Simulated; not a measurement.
# H6Cs2Be2Mg, PBE: a self-consistent calculation at fixed positions

Program: an electronic-structure code (development build), plane waves with its own PAW datasets. The cell is a crystal's, with a point defect. It was generated, and needn't be a real material.

## Input

Lengths are in Å, energies in eV and positions fractional. Keys for the starting density, mixing and convergence are left out.

```yaml
crystal:
  lattice:
    - [5.239648, -0.015952, -0.006103]
    - [-0.018577, 6.097403, -0.017737]
    - [-2.497082, -0.014723, 7.683556]
  atoms:
    - { symbol: H, position: [0.893372, 0.24151, 0.651216] }
    - { symbol: H, position: [0.099225, 0.721879, 0.364395] }
    - { symbol: Cs, position: [0.164771, 0.740433, 0.779952] }
    - { symbol: Cs, position: [0.818668, 0.264383, 0.233944] }
    - { symbol: H, position: [0.692077, 0.427853, 0.84064] }
    - { symbol: H, position: [0.33674, 0.977721, 0.161655] }
    - { symbol: H, position: [0.33196, 0.537346, 0.169955] }
    - { symbol: H, position: [0.701393, 0.049304, 0.81154] }
    - { symbol: Be, position: [0.741295, 0.273317, 0.756433] }
    - { symbol: Be, position: [0.226487, 0.781436, 0.249339] }
    - { symbol: Mg, position: [0.433409, 0.929851, 0.422581] }
kpoints:
  mp_grid: { grid: [4, 3, 3], shift: [0.5, 0.5, 0.0] }
magnetization:
  spin_polarized: false
scf:
  occupations: { method: fermi_dirac }
  lower_state_search: "off"
hamiltonian:
  pseudopotentials: { kind: paw }
  xc: pbe
basis:
  ecutwfc: 420
```

## Result

- Free energy: -13542.3888 eV per cell, -1231.1263 eV per atom (its zero depends on the PAW datasets)
- Energy extrapolated to zero smearing: -13542.3843 eV per cell
- Valence electrons: 38
- k-points at the start of the run: 18
- Spin: not polarised

Electrons near each atom are the smooth valence density's integral over a sphere (radii in Å: H 0.66, Cs 1.40, Be 1.31, Mg 1.40). The spheres may overlap, only waves up to 11 Å⁻¹ are summed, and the values aren't ionic charges.

| Atom | Electrons |
|---|---|
| H 1 | 0.71 |
| H 2 | 0.70 |
| Cs 3 | 6.68 |
| Cs 4 | 6.68 |
| H 5 | 0.76 |
| H 6 | 0.64 |
| H 7 | 0.59 |
| H 8 | 0.67 |
| Be 9 | 2.43 |
| Be 10 | 2.48 |
| Mg 11 | 9.18 |

Long-wave Fourier components of the smooth valence density, as its integral over the cell times exp(-iG·r), in electrons:

| h k l | d, Å | Re | Im |
|---|---|---|---|
| 0 0 1 | 7.681 | -5.26 | -4.23 |
| 0 1 0 | 6.097 | 7.03 | 3.50 |
| 1 0 0 | 4.981 | -2.36 | -2.77 |
| 1 0 -1 | 4.936 | 4.02 | -1.53 |
| 0 1 -1 | 4.789 | -2.38 | 0.43 |
| 0 1 1 | 4.762 | -11.2 | -6.38 |
| 1 -1 0 | 3.872 | -20.0 | -0.59 |
| 1 -1 -1 | 3.844 | 3.37 | -4.29 |
| 1 1 0 | 3.843 | 6.28 | -5.62 |
| 0 0 2 | 3.840 | -8.38 | 7.30 |
| 1 1 -1 | 3.829 | 12.2 | 2.73 |
| 1 0 1 | 3.689 | 5.79 | 6.27 |
| 1 0 -2 | 3.635 | -10.2 | 2.84 |
| 0 1 -2 | 3.258 | 9.36 | -2.87 |

This state isn't known to be the ground state.
